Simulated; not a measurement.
# FeO3La, PBE +U with spin-orbit coupling: a self-consistent calculation at fixed positions

Program: an electronic-structure code (development build), plane waves with its own PAW datasets. The cell is a known structure type with other elements put in, at an estimated volume. It was generated, and needn't be a real material.

## Input

Lengths are in Å, energies in eV and positions fractional. Keys for the starting density, mixing and convergence are left out.

```yaml
crystal:
  lattice:
    - [4.07069303, 0.0, 0.0]
    - [0.0, 4.07069303, 0.0]
    - [0.0, 0.0, 4.07069303]
  atoms:
    - { symbol: Fe, position: [0.0, 0.0, 0.0] }
    - { symbol: O, position: [0.5, 0.0, 0.0] }
    - { symbol: O, position: [0.0, 0.5, 0.0] }
    - { symbol: O, position: [0.0, 0.0, 0.5] }
    - { symbol: La, position: [0.5, 0.5, 0.5] }
kpoints:
  mp_grid: { grid: [5, 5, 5], shift: [0.0, 0.0, 0.0] }
magnetization:
  noncollinear: true
  spin_orbit: true
scf:
  occupations: { method: fermi_dirac }
hamiltonian:
  pseudopotentials: { kind: paw_fr }
  xc: pbe
  hubbard:
    projectors: all-electron-ortho-atomic
    sites: [{ species: Fe, l: d, u_eff: 5.72 }]
basis:
  ecutwfc: 420
```

## Result

- Free energy: -12437.3203 eV per cell, -2487.4641 eV per atom (its zero depends on the PAW datasets)
- Energy extrapolated to zero smearing: -12437.2640 eV per cell
- Valence electrons: 45
- k-points at the start of the run: 10
- Spin: spinor wavefunctions, with every site's spin moment under 0.01 μB

Electrons near each atom are the smooth valence density's integral over a sphere (radii in Å: Fe 1.40, O 0.95, La 1.40). The spheres may overlap, only waves up to 11 Å⁻¹ are summed, and the values aren't ionic charges.

| Atom | Electrons |
|---|---|
| Fe 1 | 15.93 |
| O 2 | 5.60 |
| O 3 | 5.60 |
| O 4 | 5.60 |
| La 5 | 7.98 |

Eigenvalues of the Hubbard occupation matrices (spin and orbital together):

- Fe 1 3d: 0.23 0.23 0.23 0.23 0.71 0.71 0.99 0.99 0.99 0.99

Long-wave Fourier components of the smooth valence density, as the integral over the cell of the density times exp(-iG·r), in electrons:

| h k l | d, Å | Re | Im |
|---|---|---|---|
| 0 0 1 | 4.071 | 12.2 | 0.00 |
| 0 1 0 | 4.071 | 12.2 | 0.00 |
| 1 0 0 | 4.071 | 12.2 | 0.00 |
| 0 1 1 | 2.878 | 10.3 | 0.00 |
| 0 1 -1 | 2.878 | 10.3 | 0.00 |
| 1 0 1 | 2.878 | 10.3 | 0.00 |
| 1 0 -1 | 2.878 | 10.3 | 0.00 |
| 1 1 0 | 2.878 | 10.3 | 0.00 |
| 1 -1 0 | 2.878 | 10.3 | 0.00 |
| 1 1 1 | 2.350 | -3.76 | 0.00 |
| 1 1 -1 | 2.350 | -3.76 | 0.00 |
| 1 -1 1 | 2.350 | -3.76 | 0.00 |
| 1 -1 -1 | 2.350 | -3.76 | 0.00 |
| 0 0 2 | 2.035 | 19.2 | 0.00 |

A later search on this cell and these settings reached a state 495 meV per atom lower, so the state above isn't the ground state.
